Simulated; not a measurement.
# Yb8Sb6, r2SCAN: a self-consistent calculation at fixed positions

Program: an electronic-structure code (development build), plane waves with its own PAW datasets. The cell is a known structure type with other elements put in, at an estimated volume. It was generated, and needn't be a real material.

## Input

Lengths are in Å, energies in eV and positions fractional. Keys for the starting density, mixing and convergence are left out.

```yaml
crystal:
  lattice:
    - [-4.53314, 4.53314, 4.53314]
    - [4.53314, -4.53314, 4.53314]
    - [4.53314, 4.53314, -4.53314]
  atoms:
    - { symbol: Yb, position: [0.148, 0.148, 0.148] }
    - { symbol: Yb, position: [0.852, 0.5, 0.0] }
    - { symbol: Yb, position: [0.5, 0.0, 0.352] }
    - { symbol: Yb, position: [0.0, 0.852, 0.5] }
    - { symbol: Yb, position: [0.352, 0.5, 0.0] }
    - { symbol: Yb, position: [0.648, 0.648, 0.648] }
    - { symbol: Yb, position: [0.0, 0.352, 0.5] }
    - { symbol: Yb, position: [0.5, 0.0, 0.852] }
    - { symbol: Sb, position: [0.25, 0.625, 0.375] }
    - { symbol: Sb, position: [0.375, 0.25, 0.625] }
    - { symbol: Sb, position: [0.75, 0.875, 0.125] }
    - { symbol: Sb, position: [0.125, 0.75, 0.875] }
    - { symbol: Sb, position: [0.625, 0.375, 0.25] }
    - { symbol: Sb, position: [0.875, 0.125, 0.75] }
kpoints:
  mp_grid: { grid: [3, 3, 3], shift: [0.0, 0.0, 0.0] }
magnetization:
  spin_polarized: false
scf:
  occupations: { method: cold, width: 0.1806 }
  lower_state_search: standard
hamiltonian:
  pseudopotentials: { kind: paw }
  xc: r2scan
basis:
  ecutwfc: 500
```

## Result

- Free energy: -149457.7220 eV per cell, -10675.5516 eV per atom (its zero depends on the PAW datasets)
- Energy extrapolated to zero smearing: -149458.1637 eV per cell
- Valence electrons: 282
- k-points at the start of the run: 4
- Spin: not polarised

Electrons near each atom are the smooth valence density's integral over a sphere (radii in Å: Yb 1.40, Sb 1.40). The spheres may overlap, only waves up to 11 Å⁻¹ are summed, and the values aren't ionic charges.

| Atom | Electrons |
|---|---|
| Yb 1 | 22.07 |
| Yb 2 | 22.07 |
| Yb 3 | 22.07 |
| Yb 4 | 22.07 |
| Yb 5 | 22.07 |
| Yb 6 | 22.07 |
| Yb 7 | 22.07 |
| Yb 8 | 22.07 |
| Sb 9 | 13.38 |
| Sb 10 | 13.38 |
| Sb 11 | 13.38 |
| Sb 12 | 13.38 |
| Sb 13 | 13.38 |
| Sb 14 | 13.38 |

Long-wave Fourier components of the smooth valence density, as its integral over the cell times exp(-iG·r), in electrons:

| h k l | d, Å | Re | Im |
|---|---|---|---|
| 0 1 1 | 3.701 | -26.1 | -5.41 |
| 0 1 -2 | 3.701 | -26.1 | -5.41 |
| 0 2 -1 | 3.701 | 26.1 | -5.41 |
| 1 0 1 | 3.701 | -26.1 | -5.41 |
| 1 0 -2 | 3.701 | 26.1 | 5.41 |
| 1 1 0 | 3.701 | -26.1 | -5.41 |
| 1 1 -2 | 3.701 | 26.1 | 5.41 |
| 1 -2 0 | 3.701 | -26.1 | -5.41 |
| 1 -2 1 | 3.701 | 26.1 | 5.41 |
| 2 0 -1 | 3.701 | -26.1 | 5.41 |
| 2 -1 0 | 3.701 | 26.1 | -5.41 |
| 2 -1 -1 | 3.701 | 26.1 | -5.41 |
| 0 0 2 | 3.205 | 30.0 | 0.00 |
| 0 2 0 | 3.205 | 30.0 | 0.00 |

This state isn't known to be the ground state.
